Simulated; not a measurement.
# YHoSi4, a composed functional: a self-consistent calculation at fixed positions

Program: an electronic-structure code (development build), plane waves with its own PAW datasets. The cell is a crystal's, with a point defect. It was generated, and needn't be a real material.

## Input

Lengths are in Å, energies in eV and positions fractional. Keys for the starting density, mixing and convergence are left out.

```yaml
crystal:
  lattice:
    - [3.868012, 0.015768, -4.091084]
    - [-1.925272, 3.335986, -0.004646]
    - [3.85757, -0.001627, 4.081226]
  atoms:
    - { symbol: "Y", position: [0.039411, 0.975632, 0.055106] }
    - { symbol: Ho, position: [0.514907, 0.953069, 0.480959] }
    - { symbol: Si, position: [0.42819, 0.620234, 0.866309] }
    - { symbol: Si, position: [0.910815, 0.637783, 0.422997] }
    - { symbol: Si, position: [0.149289, 0.33955, 0.552681] }
    - { symbol: Si, position: [0.593549, 0.252528, 0.064067] }
kpoints:
  mp_grid: { grid: [4, 5, 4], shift: [0.0, 0.5, 0.0] }
magnetization:
  spin_polarized: false
scf:
  occupations: { method: fermi_dirac }
  lower_state_search: "off"
hamiltonian:
  pseudopotentials: { kind: paw }
  xc: { exchange: rpbe, correlation: pbe }
basis:
  ecutwfc: 420
```

## Result

- Free energy: -17740.6488 eV per cell, -2956.7748 eV per atom (its zero depends on the PAW datasets)
- Energy extrapolated to zero smearing: -17740.3723 eV per cell
- Valence electrons: 48
- k-points at the start of the run: 42
- Spin: not polarised

Electrons near each atom are the smooth valence density's integral over a sphere (radii in Å: Y 1.40, Ho 1.40, Si 1.40). The spheres may overlap, only waves up to 11 Å⁻¹ are summed, and the values aren't ionic charges.

| Atom | Electrons |
|---|---|
| Y 1 | 9.06 |
| Ho 2 | 19.18 |
| Si 3 | 4.07 |
| Si 4 | 3.77 |
| Si 5 | 4.10 |
| Si 6 | 3.84 |

Long-wave Fourier components of the smooth valence density, as its integral over the cell times exp(-iG·r), in electrons:

| h k l | d, Å | Re | Im |
|---|---|---|---|
| 1 0 0 | 5.191 | -10.4 | -0.81 |
| 0 0 1 | 5.170 | -10.5 | -4.39 |
| 1 0 -1 | 4.086 | 15.3 | -0.51 |
| 0 1 -1 | 3.487 | -7.87 | 0.51 |
| 1 -1 0 | 3.481 | -8.09 | 3.35 |
| 1 0 1 | 3.349 | 17.2 | -3.04 |
| 0 1 0 | 3.340 | 17.0 | 4.55 |
| 1 -1 1 | 3.338 | 15.0 | -7.19 |
| 2 0 0 | 2.596 | 16.4 | -4.40 |
| 1 1 -1 | 2.591 | 17.8 | 1.89 |
| 2 -1 0 | 2.585 | 15.8 | -9.08 |
| 0 1 -2 | 2.585 | 16.1 | 3.83 |
| 0 0 2 | 2.585 | 16.2 | 0.44 |
| 1 -1 -1 | 2.580 | 15.7 | -6.63 |

This state isn't known to be the ground state.
